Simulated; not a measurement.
# Sr2Cu3S2O2, r2SCAN: a self-consistent calculation at fixed positions

Program: an electronic-structure code (development build), plane waves with its own PAW datasets. The cell is strained, with displaced atoms. It was generated, and needn't be a real material.

## Input

Lengths are in Å, energies in eV and positions fractional. Keys for the starting density, mixing and convergence are left out.

```yaml
crystal:
  lattice:
    - [-0.000783, 3.93421, -0.000563]
    - [3.933476, -0.000783, 0.000693]
    - [1.964737, 1.968023, -9.140683]
  atoms:
    - { symbol: Sr, position: [0.576111, 0.591143, 0.814727] }
    - { symbol: Sr, position: [0.425568, 0.432239, 0.162082] }
    - { symbol: Cu, position: [0.014269, 0.978792, 0.011136] }
    - { symbol: S, position: [0.181723, 0.163529, 0.651641] }
    - { symbol: S, position: [0.814871, 0.830821, 0.343074] }
    - { symbol: Cu, position: [0.248033, 0.768271, 0.487009] }
    - { symbol: Cu, position: [0.765145, 0.266489, 0.480347] }
    - { symbol: O, position: [0.985145, 0.487065, 0.001533] }
    - { symbol: O, position: [0.492343, 0.000873, 0.007567] }
kpoints:
  mp_grid: { grid: [5, 5, 2], shift: [0.5, 0.5, 0.5] }
magnetization:
  spin_polarized: false
scf:
  occupations: { method: fermi_dirac }
  lower_state_search: "off"
hamiltonian:
  pseudopotentials: { kind: paw }
  xc: r2scan
basis:
  ecutwfc: 500
```

## Result

- Free energy: -29960.9462 eV per cell, -3328.9940 eV per atom (its zero depends on the PAW datasets)
- Energy extrapolated to zero smearing: -29960.9056 eV per cell
- Valence electrons: 101
- k-points at the start of the run: 25
- Spin: not polarised

Electrons near each atom are the smooth valence density's integral over a sphere (radii in Å: Sr 1.40, Cu 1.40, S 1.32, O 0.95). The spheres may overlap, only waves up to 11 Å⁻¹ are summed, and the values aren't ionic charges.

| Atom | Electrons |
|---|---|
| Sr 1 | 8.08 |
| Sr 2 | 8.22 |
| Cu 3 | 19.13 |
| S 4 | 5.43 |
| S 5 | 5.49 |
| Cu 6 | 18.61 |
| Cu 7 | 18.62 |
| O 8 | 5.74 |
| O 9 | 5.75 |

Long-wave Fourier components of the smooth valence density, as its integral over the cell times exp(-iG·r), in electrons:

| h k l | d, Å | Re | Im |
|---|---|---|---|
| 0 0 1 | 9.141 | -4.48 | -4.89 |
| 0 0 2 | 4.570 | 49.3 | 2.60 |
| 1 0 1 | 3.846 | 8.81 | -2.67 |
| 1 0 0 | 3.846 | 9.92 | -1.22 |
| 0 1 0 | 3.846 | 9.22 | 2.45 |
| 0 1 1 | 3.845 | 8.30 | 0.53 |
| 1 0 2 | 3.306 | 10.2 | -2.82 |
| 0 1 -1 | 3.305 | 9.24 | 2.65 |
| 1 0 -1 | 3.305 | 6.65 | 0.07 |
| 0 1 2 | 3.304 | 11.5 | -0.95 |
| 0 0 3 | 3.047 | -8.40 | -14.5 |
| 1 -1 0 | 2.782 | -10.0 | -4.77 |
| 1 1 1 | 2.781 | -9.74 | 0.46 |
| 1 0 3 | 2.679 | 23.3 | -1.58 |

This state isn't known to be the ground state.
